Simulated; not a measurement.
# Mn2W2O8, r2SCAN: a self-consistent calculation at fixed positions

Program: an electronic-structure code (development build), plane waves with its own PAW datasets. The cell is strained, with displaced atoms. It was generated, and needn't be a real material.

## Input

Lengths are in Å, energies in eV and positions fractional. Keys for the starting density, mixing and convergence are left out.

```yaml
crystal:
  lattice:
    - [4.673569, -0.008376, -0.020958]
    - [-0.00999, 5.603066, 0.005181]
    - [-0.117807, 0.004663, 4.90426]
  atoms:
    - { symbol: Mn, position: [0.503038, 0.68278, 0.248437], spin: 4.5 }
    - { symbol: Mn, position: [0.510492, 0.317871, 0.758545], spin: -4.5 }
    - { symbol: W, position: [0.982511, 0.178622, 0.245389], spin: 1.0 }
    - { symbol: W, position: [0.994158, 0.820818, 0.73673], spin: -1.0 }
    - { symbol: O, position: [0.191984, 0.108898, 0.94691], spin: 0.0 }
    - { symbol: O, position: [0.799933, 0.101644, 0.551567], spin: 0.0 }
    - { symbol: O, position: [0.781884, 0.884657, 0.06293], spin: 0.0 }
    - { symbol: O, position: [0.2123, 0.890596, 0.444616], spin: 0.0 }
    - { symbol: O, position: [0.243588, 0.378723, 0.393945], spin: 0.0 }
    - { symbol: O, position: [0.738875, 0.374791, 0.103663], spin: 0.0 }
    - { symbol: O, position: [0.74442, 0.625386, 0.593126], spin: 0.0 }
    - { symbol: O, position: [0.253905, 0.624199, 0.899089], spin: 0.0 }
kpoints:
  mp_grid: { grid: [4, 3, 4], shift: [0.0, 0.0, 0.0] }
magnetization:
  spin_polarized: true
scf:
  occupations: { method: methfessel_paxton, width: 0.1265 }
hamiltonian:
  pseudopotentials: { kind: paw }
  xc: r2scan
basis:
  ecutwfc: 500
```

## Result

- Free energy: -33157.0313 eV per cell, -2763.0859 eV per atom (its zero depends on the PAW datasets)
- Energy extrapolated to zero smearing: -33157.0313 eV per cell
- Valence electrons: 106
- k-points at the start of the run: 26
- Spin: collinear
- Total spin moment of the cell: about 0.0 μB

Electrons near each atom are the smooth valence density's integral over a sphere (radii in Å: Mn 1.40, W 1.40, O 0.95). The spheres may overlap, only waves up to 11 Å⁻¹ are summed, and the values aren't ionic charges. The spin moments are the program's own, from other spheres that don't overlap.

| Atom | Electrons | Spin moment, μB |
|---|---|---|
| Mn 1 | 14.52 | 3.89 |
| Mn 2 | 14.26 | -3.99 |
| W 3 | 14.29 | -0.01 |
| W 4 | 14.00 | 0.04 |
| O 5 | 5.91 | -0.01 |
| O 6 | 5.97 | -0.01 |
| O 7 | 5.88 | 0.02 |
| O 8 | 5.90 | 0.01 |
| O 9 | 5.83 | -0.01 |
| O 10 | 5.95 | 0.00 |
| O 11 | 5.92 | 0.00 |
| O 12 | 5.83 | 0.01 |

Long-wave Fourier components of the smooth valence density, as the integral over the cell of the density times exp(-iG·r), in electrons:

| h k l | d, Å | Re | Im |
|---|---|---|---|
| 0 1 0 | 5.603 | 0.19 | 0.53 |
| 0 0 1 | 4.904 | 0.06 | -0.95 |
| 1 0 0 | 4.672 | 0.74 | 2.57 |
| 0 1 1 | 3.693 | 0.58 | -1.59 |
| 0 1 -1 | 3.687 | -1.97 | -1.64 |
| 1 -1 0 | 3.594 | 20.2 | 1.14 |
| 1 1 0 | 3.582 | 21.8 | -0.35 |
| 1 0 -1 | 3.432 | -1.95 | -0.32 |
| 1 0 1 | 3.335 | -1.01 | 0.19 |
| 1 -1 -1 | 2.931 | -29.9 | 0.10 |
| 1 1 -1 | 2.921 | 29.5 | -0.64 |
| 1 -1 1 | 2.868 | 30.0 | 0.42 |
| 1 1 1 | 2.864 | -28.4 | 0.18 |
| 0 2 0 | 2.801 | -17.8 | 0.18 |

This state isn't known to be the ground state.
